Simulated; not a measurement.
# Cr2F4, r2SCAN: a self-consistent calculation at fixed positions

Program: an electronic-structure code (development build), plane waves with its own PAW datasets. The cell is a known structure type with other elements put in, at an estimated volume. It was generated, and needn't be a real material.

## Input

Lengths are in Å, energies in eV and positions fractional. Keys for the starting density, mixing and convergence are left out.

```yaml
crystal:
  lattice:
    - [4.96122824, 0.0, 0.0]
    - [0.0, 4.96122824, 0.0]
    - [0.0, 0.0, 3.2612717]
  atoms:
    - { symbol: Cr, position: [0.0, 0.0, 0.0], spin: 4.0 }
    - { symbol: Cr, position: [0.5, 0.5, 0.5], spin: 4.0 }
    - { symbol: F, position: [0.304, 0.304, 0.0] }
    - { symbol: F, position: [0.696, 0.696, 0.0] }
    - { symbol: F, position: [0.804, 0.196, 0.5] }
    - { symbol: F, position: [0.196, 0.804, 0.5] }
kpoints:
  mp_grid: { grid: [4, 4, 6], shift: [0.0, 0.0, 0.0] }
magnetization:
  spin_polarized: true
scf:
  occupations: { method: fermi_dirac, width: 0.0125 }
hamiltonian:
  pseudopotentials: { kind: paw }
  xc: r2scan
basis:
  ecutwfc: 500
```

## Result

- Free energy: -10008.4019 eV per cell, -1668.0670 eV per atom (its zero depends on the PAW datasets)
- Energy extrapolated to zero smearing: -10008.4012 eV per cell
- Valence electrons: 56
- k-points at the start of the run: 24
- Spin: collinear
- Total spin moment of the cell: about 8.0 μB

Electrons near each atom are the smooth valence density's integral over a sphere (radii in Å: Cr 1.40, F 0.96). The spheres may overlap, only waves up to 11 Å⁻¹ are summed, and the values aren't ionic charges. The spin moments are the program's own, from other spheres that don't overlap.

| Atom | Electrons | Spin moment, μB |
|---|---|---|
| Cr 1 | 13.05 | 3.33 |
| Cr 2 | 13.05 | 3.33 |
| F 3 | 6.74 | 0.02 |
| F 4 | 6.74 | 0.02 |
| F 5 | 6.74 | 0.02 |
| F 6 | 6.74 | 0.02 |

Long-wave Fourier components of the smooth valence density, as the integral over the cell of the density times exp(-iG·r), in electrons:

| h k l | d, Å | Re | Im |
|---|---|---|---|
| 1 1 0 | 3.508 | 22.9 | 0.00 |
| 1 -1 0 | 3.508 | 22.9 | 0.00 |
| 0 1 1 | 2.725 | 10.7 | 0.00 |
| 0 1 -1 | 2.725 | 10.7 | 0.00 |
| 1 0 1 | 2.725 | 10.7 | 0.00 |
| 1 0 -1 | 2.725 | 10.7 | 0.00 |
| 0 2 0 | 2.481 | 1.35 | 0.00 |
| 2 0 0 | 2.481 | 1.35 | 0.00 |
| 1 1 1 | 2.389 | -16.9 | 0.00 |
| 1 1 -1 | 2.389 | -16.9 | 0.00 |
| 1 -1 1 | 2.389 | 16.9 | 0.00 |
| 1 -1 -1 | 2.389 | 16.9 | 0.00 |
| 1 2 0 | 2.219 | 10.5 | 0.00 |
| 1 -2 0 | 2.219 | -10.5 | 0.00 |

This state isn't known to be the ground state.
